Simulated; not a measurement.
# Co4S4Tl2, r2SCAN: a self-consistent calculation at fixed positions

Program: an electronic-structure code (development build), plane waves with its own PAW datasets. The cell is a known structure type with other elements put in, at an estimated volume. It was generated, and needn't be a real material.

## Input

Lengths are in Å, energies in eV and positions fractional. Keys for the starting density, mixing and convergence are left out.

```yaml
crystal:
  lattice:
    - [3.77142685, 3.77142685, 0.0]
    - [5.65714027, 1.88571342, -6.54097574]
    - [1.88571342, 5.65714027, -6.54097574]
  atoms:
    - { symbol: Co, position: [0.25, 0.0, 0.5] }
    - { symbol: Co, position: [0.75, 0.5, 0.0] }
    - { symbol: Co, position: [0.25, 0.5, 0.0] }
    - { symbol: Co, position: [0.75, 0.0, 0.5] }
    - { symbol: S, position: [0.22, 0.14, 0.14] }
    - { symbol: S, position: [0.72, 0.64, 0.64] }
    - { symbol: S, position: [0.28, 0.36, 0.36] }
    - { symbol: S, position: [0.78, 0.86, 0.86] }
    - { symbol: Tl, position: [0.0, 0.0, 0.0] }
    - { symbol: Tl, position: [0.5, 0.5, 0.5] }
kpoints:
  mp_grid: { grid: [4, 4, 4], shift: [0.0, 0.0, 0.0] }
magnetization:
  spin_polarized: true
scf:
  occupations: { method: fermi_dirac }
hamiltonian:
  pseudopotentials: { kind: paw }
  xc: r2scan
basis:
  ecutwfc: 500
```

## Result

- Free energy: -47070.1669 eV per cell, -4707.0167 eV per atom (its zero depends on the PAW datasets)
- Energy extrapolated to zero smearing: -47070.0910 eV per cell
- Valence electrons: 118
- k-points at the start of the run: 36 (the crystal's symmetry wasn't imposed)
- Spin: collinear
- Total spin moment of the cell: about 9.9 μB

Electrons near each atom are the smooth valence density's integral over a sphere (radii in Å: Co 1.39, S 1.32, Tl 1.40). The spheres may overlap, only waves up to 11 Å⁻¹ are summed, and the values aren't ionic charges. The spin moments are the program's own, from other spheres that don't overlap.

| Atom | Electrons | Spin moment, μB |
|---|---|---|
| Co 1 | 16.64 | 2.21 |
| Co 2 | 16.64 | 2.21 |
| Co 3 | 16.64 | 2.21 |
| Co 4 | 16.64 | 2.21 |
| S 5 | 5.46 | 0.20 |
| S 6 | 5.46 | 0.20 |
| S 7 | 5.46 | 0.20 |
| S 8 | 5.46 | 0.20 |
| Tl 9 | 11.20 | 0.03 |
| Tl 10 | 11.20 | 0.03 |

Long-wave Fourier components of the smooth valence density, as its integral over the cell times exp(-iG·r), in electrons:

| h k l | d, Å | Re | Im |
|---|---|---|---|
| 0 1 1 | 6.541 | -44.6 | 0.00 |
| 1 0 1 | 3.624 | 7.65 | 0.00 |
| 1 1 0 | 3.624 | 7.65 | 0.00 |
| 1 1 2 | 3.624 | 7.65 | 0.00 |
| 1 2 1 | 3.624 | 7.65 | 0.00 |
| 0 2 2 | 3.271 | 56.1 | 0.00 |
| 1 0 -1 | 2.853 | 21.5 | 0.00 |
| 1 -1 0 | 2.853 | 21.5 | 0.00 |
| 1 2 3 | 2.853 | 21.5 | 0.00 |
| 1 3 2 | 2.853 | 21.5 | 0.00 |
| 0 1 -1 | 2.667 | -26.5 | 0.00 |
| 2 2 2 | 2.667 | -26.5 | 0.00 |
| 2 1 1 | 2.469 | 54.5 | 0.00 |
| 0 0 2 | 2.469 | 54.5 | 0.00 |

This state isn't known to be the ground state.
